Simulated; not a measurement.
# S4Cs2Pd3, r2SCAN: a self-consistent calculation at fixed positions

Program: an electronic-structure code (development build), plane waves with its own PAW datasets. The cell is strained, with displaced atoms. It was generated, and needn't be a real material.

## Input

Lengths are in Å, energies in eV and positions fractional. Keys for the starting density, mixing and convergence are left out.

```yaml
crystal:
  lattice:
    - [3.145619, 0.033266, 5.55215]
    - [3.214087, -6.70629, -0.083657]
    - [3.2377, -0.053342, -5.605082]
  atoms:
    - { symbol: S, position: [0.576732, 0.197199, 0.233904] }
    - { symbol: S, position: [0.222741, 0.202585, 0.578676] }
    - { symbol: S, position: [0.44324, 0.822566, 0.75087] }
    - { symbol: S, position: [0.784966, 0.770658, 0.443471] }
    - { symbol: Cs, position: [0.163054, 0.668685, 0.15032] }
    - { symbol: Cs, position: [0.863747, 0.315313, 0.865756] }
    - { symbol: Pd, position: [0.509776, 0.991328, 0.497236] }
    - { symbol: Pd, position: [0.99844, 0.010777, 0.506981] }
    - { symbol: Pd, position: [0.496369, 0.00299, 0.992305] }
kpoints:
  mp_grid: { grid: [4, 3, 4], shift: [0.0, 0.0, 0.0] }
magnetization:
  spin_polarized: false
scf:
  occupations: { method: fermi_dirac, width: 0.1494 }
  lower_state_search: "off"
hamiltonian:
  pseudopotentials: { kind: paw }
  xc: r2scan
basis:
  ecutwfc: 500
```

## Result

- Free energy: -35958.8886 eV per cell, -3995.4321 eV per atom (its zero depends on the PAW datasets)
- Energy extrapolated to zero smearing: -35958.8853 eV per cell
- Valence electrons: 96
- k-points at the start of the run: 26
- Spin: not polarised

Electrons near each atom are the smooth valence density's integral over a sphere (radii in Å: S 1.32, Cs 1.40, Pd 1.40). The spheres may overlap, only waves up to 11 Å⁻¹ are summed, and the values aren't ionic charges.

| Atom | Electrons |
|---|---|
| S 1 | 5.67 |
| S 2 | 5.65 |
| S 3 | 5.82 |
| S 4 | 5.40 |
| Cs 5 | 6.68 |
| Cs 6 | 6.68 |
| Pd 7 | 17.73 |
| Pd 8 | 17.77 |
| Pd 9 | 17.74 |

Long-wave Fourier components of the smooth valence density, as the integral over the cell of the density times exp(-iG·r), in electrons:

| h k l | d, Å | Re | Im |
|---|---|---|---|
| 0 1 0 | 6.696 | 48.8 | -0.88 |
| 1 0 -1 | 5.577 | -13.2 | -1.94 |
| 0 1 1 | 5.176 | -16.7 | 1.16 |
| 0 0 1 | 5.126 | -15.8 | 1.34 |
| 1 0 0 | 5.093 | -14.9 | 0.68 |
| 1 1 0 | 5.084 | -18.0 | -1.52 |
| 1 -1 -1 | 4.320 | -21.3 | -3.12 |
| 1 1 -1 | 4.252 | -20.7 | 2.50 |
| 0 2 1 | 3.509 | -18.7 | 1.46 |
| 1 -1 0 | 3.470 | -18.5 | 2.26 |
| 0 1 -1 | 3.463 | -17.9 | -3.07 |
| 1 2 0 | 3.462 | -18.2 | -3.87 |
| 0 2 0 | 3.348 | 23.2 | -1.68 |
| 1 1 1 | 3.191 | 5.90 | -0.33 |

This state isn't known to be the ground state.
